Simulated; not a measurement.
# LaBi2O4I, r2SCAN: a self-consistent calculation at fixed positions

Program: an electronic-structure code (development build), plane waves with its own PAW datasets. The cell is strained, with displaced atoms. It was generated, and needn't be a real material.

## Input

Lengths are in Å, energies in eV and positions fractional. Keys for the starting density, mixing and convergence are left out.

```yaml
crystal:
  lattice:
    - [3.973717, 0.003216, 0.001597]
    - [0.003216, 3.935251, -0.011859]
    - [0.003855, -0.02862, 9.673966]
  atoms:
    - { symbol: La, position: [0.974633, 0.083717, 0.017967] }
    - { symbol: Bi, position: [0.512743, 0.520774, 0.733431] }
    - { symbol: Bi, position: [0.498621, 0.461597, 0.29213] }
    - { symbol: O, position: [0.558138, 0.068033, 0.875303] }
    - { symbol: O, position: [0.978019, 0.468471, 0.84224] }
    - { symbol: O, position: [0.503505, 0.986545, 0.154964] }
    - { symbol: O, position: [0.000151, 0.538671, 0.148531] }
    - { symbol: I, position: [0.976276, 0.022515, 0.479267] }
kpoints:
  mp_grid: { grid: [5, 5, 2], shift: [0.5, 0.5, 0.0] }
magnetization:
  spin_polarized: false
scf:
  occupations: { method: fermi_dirac }
  lower_state_search: "off"
hamiltonian:
  pseudopotentials: { kind: paw }
  xc: r2scan
basis:
  ecutwfc: 500
```

## Result

- Free energy: -40892.4248 eV per cell, -5111.5531 eV per atom (its zero depends on the PAW datasets)
- Energy extrapolated to zero smearing: -40892.4248 eV per cell
- Valence electrons: 82
- k-points at the start of the run: 26
- Spin: not polarised

Electrons near each atom are the smooth valence density's integral over a sphere (radii in Å: La 1.40, Bi 1.40, O 0.95, I 1.40). The spheres may overlap, only waves up to 11 Å⁻¹ are summed, and the values aren't ionic charges.

| Atom | Electrons |
|---|---|
| La 1 | 8.51 |
| Bi 2 | 12.64 |
| Bi 3 | 12.58 |
| O 4 | 5.70 |
| O 5 | 5.71 |
| O 6 | 5.67 |
| O 7 | 5.69 |
| I 8 | 15.17 |

Long-wave Fourier components of the smooth valence density, as the integral over the cell of the density times exp(-iG·r), in electrons:

| h k l | d, Å | Re | Im |
|---|---|---|---|
| 0 0 1 | 9.674 | 3.06 | -3.32 |
| 0 0 2 | 4.837 | -6.25 | 5.38 |
| 1 0 0 | 3.974 | -1.25 | 6.14 |
| 0 1 0 | 3.935 | -2.16 | -7.23 |
| 1 0 1 | 3.677 | -5.32 | -0.61 |
| 1 0 -1 | 3.675 | -0.83 | 2.14 |
| 0 1 -1 | 3.653 | -2.68 | 1.95 |
| 0 1 1 | 3.638 | -3.17 | -5.30 |
| 0 0 3 | 3.225 | -14.2 | -6.22 |
| 1 0 2 | 3.072 | 24.9 | 0.35 |
| 1 0 -2 | 3.069 | 29.4 | 2.24 |
| 0 1 -2 | 3.062 | 24.0 | -2.63 |
| 0 1 2 | 3.044 | 34.3 | -3.34 |
| 1 1 0 | 2.798 | 11.3 | 1.48 |

This state isn't known to be the ground state.
